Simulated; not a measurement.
# Bi2SrC2O8, a composed functional: a self-consistent calculation at fixed positions

Program: an electronic-structure code (development build), plane waves with its own PAW datasets. The cell is a known structure type with other elements put in, at an estimated volume. It was generated, and needn't be a real material.

## Input

Lengths are in Å, energies in eV and positions fractional. Keys for the starting density, mixing and convergence are left out.

```yaml
crystal:
  lattice:
    - [0.0, 3.854373, 0.0]
    - [3.853045, 0.0, 0.0]
    - [1.926523, 1.927186, -11.093755]
  atoms:
    - { symbol: Bi, position: [0.69085, 0.69085, 0.6183] }
    - { symbol: Bi, position: [0.30915, 0.30915, 0.3817] }
    - { symbol: Sr, position: [0.5, 0.5, 0.0] }
    - { symbol: C, position: [0.9107, 0.9107, 0.1786] }
    - { symbol: C, position: [0.0893, 0.0893, 0.8214] }
    - { symbol: O, position: [0.2558, 0.7558, 0.4884] }
    - { symbol: O, position: [0.7442, 0.2442, 0.5116] }
    - { symbol: O, position: [0.6449, 0.9379, 0.1242] }
    - { symbol: O, position: [0.2309, 0.9379, 0.1242] }
    - { symbol: O, position: [0.3551, 0.0621, 0.8758] }
    - { symbol: O, position: [0.7691, 0.0621, 0.8758] }
    - { symbol: O, position: [0.8498, 0.8498, 0.3004] }
    - { symbol: O, position: [0.1502, 0.1502, 0.6996] }
kpoints:
  mp_grid: { grid: [5, 5, 2], shift: [0.0, 0.0, 0.5] }
magnetization:
  spin_polarized: false
scf:
  occupations: { method: cold, width: 0.0156 }
  lower_state_search: "off"
hamiltonian:
  pseudopotentials: { kind: paw }
  xc:
    exchange: { pbe: { weight: 1.0, kappa: 0.775, mu: 0.1865 } }
    correlation: pbesol
basis:
  ecutwfc: 420
```

## Result

- Free energy: -33260.6094 eV per cell, -2558.5084 eV per atom (its zero depends on the PAW datasets)
- Energy extrapolated to zero smearing: -33260.6091 eV per cell
- Valence electrons: 96
- k-points at the start of the run: 25
- Spin: not polarised

Electrons near each atom are the smooth valence density's integral over a sphere (radii in Å: Bi 1.40, Sr 1.40, C 1.06, O 0.95). The spheres may overlap, only waves up to 11 Å⁻¹ are summed, and the values aren't ionic charges.

| Atom | Electrons |
|---|---|
| Bi 1 | 12.62 |
| Bi 2 | 12.62 |
| Sr 3 | 8.16 |
| C 4 | 5.82 |
| C 5 | 5.82 |
| O 6 | 5.64 |
| O 7 | 5.64 |
| O 8 | 6.07 |
| O 9 | 6.07 |
| O 10 | 6.07 |
| O 11 | 6.07 |
| O 12 | 5.83 |
| O 13 | 5.83 |

Long-wave Fourier components of the smooth valence density, as its integral over the cell times exp(-iG·r), in electrons:

| h k l | d, Å | Re | Im |
|---|---|---|---|
| 0 0 1 | 11.094 | -6.96 | 0.00 |
| 0 0 2 | 5.547 | 7.92 | 0.00 |
| 1 0 0 | 3.797 | -8.03 | 0.00 |
| 1 0 1 | 3.797 | -8.03 | 0.00 |
| 0 1 0 | 3.796 | 16.4 | 0.00 |
| 0 1 1 | 3.796 | 16.4 | 0.00 |
| 0 0 3 | 3.698 | -2.75 | 0.00 |
| 1 0 2 | 3.418 | -0.03 | 0.00 |
| 1 0 -1 | 3.418 | -0.03 | 0.00 |
| 0 1 2 | 3.417 | 7.39 | 0.00 |
| 0 1 -1 | 3.417 | 7.39 | 0.00 |
| 1 0 3 | 2.910 | -22.5 | 0.00 |
| 1 0 -2 | 2.910 | -22.5 | 0.00 |
| 0 1 3 | 2.909 | -27.4 | 0.00 |

This state isn't known to be the ground state.
